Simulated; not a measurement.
# CuZr2Sb3, ωPBEh: a self-consistent calculation at fixed positions

Program: an electronic-structure code (development build), plane waves with its own PAW datasets. The cell matches entry 1526689 of the Crystallography Open Database, at 1.041 times its volume per atom.

## Input

Lengths are in Å, energies in eV and positions fractional. Keys for the starting density, mixing and convergence are left out.

```yaml
crystal:
  lattice:
    - [3.993907, 0.0, 0.0]
    - [0.0, 3.993907, 0.0]
    - [0.0, 0.0, 8.815199]
  atoms:
    - { symbol: Cu, position: [0.0, 0.0, 0.0] }
    - { symbol: Zr, position: [0.0, 0.5, 0.7365] }
    - { symbol: Zr, position: [0.5, 0.0, 0.2635] }
    - { symbol: Sb, position: [0.5, 0.5, 0.0] }
    - { symbol: Sb, position: [0.0, 0.5, 0.3835] }
    - { symbol: Sb, position: [0.5, 0.0, 0.6165] }
kpoints:
  mp_grid: { grid: [3, 3, 1], shift: [0, 0, 0] }
magnetization:
  spin_polarized: false
scf:
  occupations: { method: fermi_dirac, width: 0.0504 }
hamiltonian:
  pseudopotentials: { kind: paw }
  xc: wpbeh
basis:
  ecutwfc: 420
```

## Result

The hybrid ran on the mesh above. Its free energy and density were then corrected to a 5×5×2 mesh, by adding the change that a PBE run showed between the two meshes.

- Free energy: -34453.7378 eV per cell, -5742.2896 eV per atom (its zero depends on the PAW datasets)
- Valence electrons: 88
- k-points at the start of the run: 3
- Spin: not polarised

Electrons near each atom are the smooth valence density's integral over a sphere (radii in Å: Cu 1.40, Zr 1.40, Sb 1.40). The spheres may overlap, only waves up to 11 Å⁻¹ are summed, and the values aren't ionic charges.

| Atom | Electrons |
|---|---|
| Cu 1 | 18.37 |
| Zr 2 | 9.86 |
| Zr 3 | 9.86 |
| Sb 4 | 13.16 |
| Sb 5 | 13.16 |
| Sb 6 | 13.16 |

Long-wave Fourier components of the smooth valence density, as its integral over the cell times exp(-iG·r), in electrons:

| h k l | d, Å | Re | Im |
|---|---|---|---|
| 0 0 1 | 8.815 | 9.67 | 0.00 |
| 0 0 2 | 4.408 | 14.1 | 0.00 |
| 0 1 0 | 3.994 | 5.27 | 0.00 |
| 1 0 0 | 3.994 | 5.27 | 0.00 |
| 0 1 1 | 3.638 | 5.47 | -0.42 |
| 0 1 -1 | 3.638 | 5.47 | 0.42 |
| 1 0 1 | 3.638 | 5.47 | 0.42 |
| 1 0 -1 | 3.638 | 5.47 | -0.42 |
| 0 1 2 | 2.960 | 5.78 | -15.5 |
| 0 1 -2 | 2.960 | 5.78 | 15.5 |
| 1 0 2 | 2.960 | 5.78 | 15.5 |
| 1 0 -2 | 2.960 | 5.78 | -15.5 |
| 0 0 3 | 2.938 | 36.4 | 0.00 |
| 1 1 0 | 2.824 | -4.95 | 0.00 |

This state isn't known to be the ground state.
